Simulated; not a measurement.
# Pb2Bi2Cl2O4, a composed functional: a self-consistent calculation at fixed positions

Program: an electronic-structure code (development build), plane waves with its own PAW datasets. The cell is a slab in vacuum. It was generated, and needn't be a real material.

## Input

Lengths are in Å, energies in eV and positions fractional. Keys for the starting density, mixing and convergence are left out.

```yaml
crystal:
  lattice:
    - [6.857711, 0.0, 0.0]
    - [2.367817, 5.186658, 0.0]
    - [0.0, 0.0, 21.22118491]
  atoms:
    - { symbol: Pb, position: [0.776518, 0.614232, 0.40814544] }
    - { symbol: Pb, position: [0.204013, 0.391328, 0.53441168] }
    - { symbol: Bi, position: [0.180127, 0.931181, 0.4042564] }
    - { symbol: Bi, position: [0.813564, 0.111224, 0.53732773] }
    - { symbol: Cl, position: [0.491698, 0.268319, 0.40054314] }
    - { symbol: Cl, position: [0.495223, 0.731002, 0.53721249] }
    - { symbol: O, position: [0.007899, 0.751456, 0.46831036] }
    - { symbol: O, position: [0.99615, 0.252854, 0.59945686] }
    - { symbol: O, position: [0.98975, 0.265052, 0.46773196] }
    - { symbol: O, position: [0.968923, 0.774388, 0.59819285] }
kpoints:
  mp_grid: { grid: [3, 4, 1], shift: [0.5, 0.0, 0.0] }
magnetization:
  spin_polarized: false
scf:
  occupations: { method: fermi_dirac }
  lower_state_search: "off"
hamiltonian:
  pseudopotentials: { kind: paw }
  xc:
    exchange: { pbe: { weight: 1.0, kappa: 1.02, mu: 0.1624 } }
    correlation: pbesol
efield:
  axis: 3
  dipole_correction: true
basis:
  ecutwfc: 420
```

## Result

- Free energy: -52685.3747 eV per cell, -5268.5375 eV per atom (its zero depends on the PAW datasets)
- Energy extrapolated to zero smearing: -52685.2644 eV per cell
- Valence electrons: 96
- k-points at the start of the run: 7
- Spin: not polarised

Electrons near each atom are the smooth valence density's integral over a sphere (radii in Å: Pb 1.40, Bi 1.40, Cl 1.28, O 0.95). The spheres may overlap, only waves up to 11 Å⁻¹ are summed, and the values aren't ionic charges.

| Atom | Electrons |
|---|---|
| Pb 1 | 11.82 |
| Pb 2 | 11.88 |
| Bi 3 | 12.63 |
| Bi 4 | 12.72 |
| Cl 5 | 6.13 |
| Cl 6 | 6.09 |
| O 7 | 5.55 |
| O 8 | 5.42 |
| O 9 | 5.62 |
| O 10 | 5.38 |

Long-wave Fourier components of the smooth valence density, as the integral over the cell of the density times exp(-iG·r), in electrons:

| h k l | d, Å | Re | Im |
|---|---|---|---|
| 0 0 1 | 21.221 | -85.2 | -7.18 |
| 0 0 2 | 10.611 | 57.3 | 9.90 |
| 0 0 3 | 7.074 | -23.5 | -6.40 |
| 1 0 0 | 6.238 | 25.8 | 1.32 |
| 1 0 1 | 5.985 | -24.3 | 3.18 |
| 1 0 -1 | 5.985 | -22.0 | -5.55 |
| 1 0 2 | 5.378 | 17.9 | -5.38 |
| 1 0 -2 | 5.378 | 14.4 | 6.95 |
| 0 0 4 | 5.305 | -4.28 | -1.61 |
| 0 1 0 | 5.187 | 1.73 | -2.36 |
| 1 1 0 | 5.185 | 2.96 | -2.82 |
| 0 1 1 | 5.038 | 3.95 | 2.49 |
| 0 1 -1 | 5.038 | -6.22 | 3.50 |
| 1 1 1 | 5.037 | -8.24 | 1.39 |

This state isn't known to be the ground state.
